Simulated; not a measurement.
# Au2In4Yb2, PBE +U: a self-consistent calculation at fixed positions

Program: an electronic-structure code (development build), plane waves with its own PAW datasets. The cell matches entry 4027821 of the Crystallography Open Database, at 1.006 times its volume per atom.

## Input

Lengths are in Å, energies in eV and positions fractional. Keys for the starting density, mixing and convergence are left out.

```yaml
crystal:
  lattice:
    - [2.28419388, 5.39308245, 0.0]
    - [2.28419388, -5.39308245, 0.0]
    - [0.0, 0.0, -7.56755085]
  atoms:
    - { symbol: Au, position: [0.78901, 0.21099, 0.75] }
    - { symbol: Au, position: [0.21099, 0.78901, 0.25] }
    - { symbol: In, position: [0.36479, 0.63521, 0.94911] }
    - { symbol: In, position: [0.63521, 0.36479, 0.44911] }
    - { symbol: In, position: [0.63521, 0.36479, 0.05089] }
    - { symbol: In, position: [0.36479, 0.63521, 0.55089] }
    - { symbol: Yb, position: [0.07562, 0.92438, 0.75] }
    - { symbol: Yb, position: [0.92438, 0.07562, 0.25] }
kpoints:
  mp_grid: { grid: [4, 4, 3], shift: [0.5, 0.5, 0.0] }
magnetization:
  spin_polarized: false
scf:
  occupations: { method: fermi_dirac, width: 0.0508 }
hamiltonian:
  pseudopotentials: { kind: paw }
  xc: pbe
  hubbard:
    projectors: all-electron-ortho-atomic
    sites: [{ species: Yb, l: f, u: 3.57, j: 0.77 }]
basis:
  ecutwfc: 420
```

## Result

- Free energy: -76283.6591 eV per cell, -9535.4574 eV per atom (its zero depends on the PAW datasets)
- Energy extrapolated to zero smearing: -76283.6494 eV per cell
- Valence electrons: 138
- k-points at the start of the run: 12
- Spin: not polarised

Electrons near each atom are the smooth valence density's integral over a sphere (radii in Å: Au 1.40, In 1.40, Yb 1.40). The spheres may overlap, only waves up to 11 Å⁻¹ are summed, and the values aren't ionic charges.

| Atom | Electrons |
|---|---|
| Au 1 | 17.94 |
| Au 2 | 17.94 |
| In 3 | 11.53 |
| In 4 | 11.53 |
| In 5 | 11.53 |
| In 6 | 11.53 |
| Yb 7 | 22.07 |
| Yb 8 | 22.07 |

Eigenvalues of the Hubbard occupation matrices (for one spin):

- Yb 7 4f: 0.99 0.99 0.99 0.99 0.99 0.99 0.99
- Yb 8 4f: 0.99 0.99 0.99 0.99 0.99 0.99 0.99

Long-wave Fourier components of the smooth valence density, as its integral over the cell times exp(-iG·r), in electrons:

| h k l | d, Å | Re | Im |
|---|---|---|---|
| 1 -1 0 | 5.393 | -9.82 | 0.00 |
| 1 -1 1 | 4.392 | 5.57 | 0.00 |
| 1 -1 -1 | 4.392 | -5.57 | 0.00 |
| 0 1 0 | 4.207 | 16.1 | 0.00 |
| 1 0 0 | 4.207 | 16.1 | 0.00 |
| 0 0 2 | 3.784 | -35.9 | 0.00 |
| 0 1 1 | 3.677 | 1.46 | 0.00 |
| 0 1 -1 | 3.677 | -1.46 | 0.00 |
| 1 0 1 | 3.677 | -1.46 | 0.00 |
| 1 0 -1 | 3.677 | 1.46 | 0.00 |
| 1 -1 2 | 3.098 | -1.46 | 0.00 |
| 1 -1 -2 | 3.098 | -1.46 | 0.00 |
| 1 -2 0 | 2.825 | 13.5 | 0.00 |
| 2 -1 0 | 2.825 | 13.5 | 0.00 |

This state isn't known to be the ground state.
